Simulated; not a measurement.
# Ce2Si2O8, PBE: a self-consistent calculation at fixed positions

Program: an electronic-structure code (development build), plane waves with its own PAW datasets. The cell is strained, with displaced atoms. It was generated, and needn't be a real material.

## Input

Lengths are in Å, energies in eV and positions fractional. Keys for the starting density, mixing and convergence are left out.

```yaml
crystal:
  lattice:
    - [-3.543931, 3.504901, 3.145142]
    - [3.520497, -3.510024, 3.12458]
    - [3.546871, 3.512963, -3.150893]
  atoms:
    - { symbol: Ce, position: [0.885336, 0.136895, 0.750603] }
    - { symbol: Ce, position: [0.125282, 0.879274, 0.26183] }
    - { symbol: Si, position: [0.339201, 0.600433, 0.715034] }
    - { symbol: Si, position: [0.614959, 0.373813, 0.238418] }
    - { symbol: O, position: [0.237401, 0.196972, 0.063752] }
    - { symbol: O, position: [0.20855, 0.611397, 0.919879] }
    - { symbol: O, position: [0.657889, 0.193239, 0.43576] }
    - { symbol: O, position: [0.179314, 0.256331, 0.555449] }
    - { symbol: O, position: [0.739978, 0.805841, 0.905878] }
    - { symbol: O, position: [0.816281, 0.7445, 0.436121] }
    - { symbol: O, position: [0.396655, 0.82167, 0.607732] }
    - { symbol: O, position: [0.804402, 0.375699, 0.069471] }
kpoints:
  mp_grid: { grid: [4, 4, 4], shift: [0.0, 0.5, 0.5] }
magnetization:
  spin_polarized: false
scf:
  occupations: { method: fermi_dirac }
  lower_state_search: "off"
hamiltonian:
  pseudopotentials: { kind: paw }
  xc: pbe
basis:
  ecutwfc: 420
```

## Result

- Free energy: -18976.9884 eV per cell, -1581.4157 eV per atom (its zero depends on the PAW datasets)
- Energy extrapolated to zero smearing: -18976.9867 eV per cell
- Valence electrons: 80
- k-points at the start of the run: 32
- Spin: not polarised

Electrons near each atom are the smooth valence density's integral over a sphere (radii in Å: Ce 1.40, Si 1.40, O 0.95). The spheres may overlap, only waves up to 11 Å⁻¹ are summed, and the values aren't ionic charges.

| Atom | Electrons |
|---|---|
| Ce 1 | 9.61 |
| Ce 2 | 9.33 |
| Si 3 | 6.94 |
| Si 4 | 5.32 |
| O 5 | 5.76 |
| O 6 | 5.84 |
| O 7 | 5.73 |
| O 8 | 5.87 |
| O 9 | 5.68 |
| O 10 | 5.76 |
| O 11 | 5.89 |
| O 12 | 5.77 |

Long-wave Fourier components of the smooth valence density, as its integral over the cell times exp(-iG·r), in electrons:

| h k l | d, Å | Re | Im |
|---|---|---|---|
| 0 0 1 | 4.982 | -0.98 | 2.34 |
| 1 -1 0 | 4.978 | 0.51 | 3.15 |
| 1 0 -1 | 4.707 | 4.97 | 0.11 |
| 0 1 -1 | 4.679 | -6.41 | -0.64 |
| 0 1 0 | 4.673 | 6.88 | -1.26 |
| 1 0 0 | 4.672 | 9.03 | 0.52 |
| 1 -1 -1 | 3.534 | 21.6 | 1.12 |
| 1 -1 1 | 3.509 | -21.0 | -0.69 |
| 1 1 -1 | 3.135 | -0.41 | 0.51 |
| 1 0 -2 | 2.828 | 7.64 | -0.85 |
| 2 -1 -1 | 2.825 | -0.66 | -0.07 |
| 0 1 -2 | 2.816 | 5.37 | -3.56 |
| 1 -2 0 | 2.812 | 4.27 | -0.93 |
| 0 1 1 | 2.812 | -8.33 | -0.12 |

This state isn't known to be the ground state.
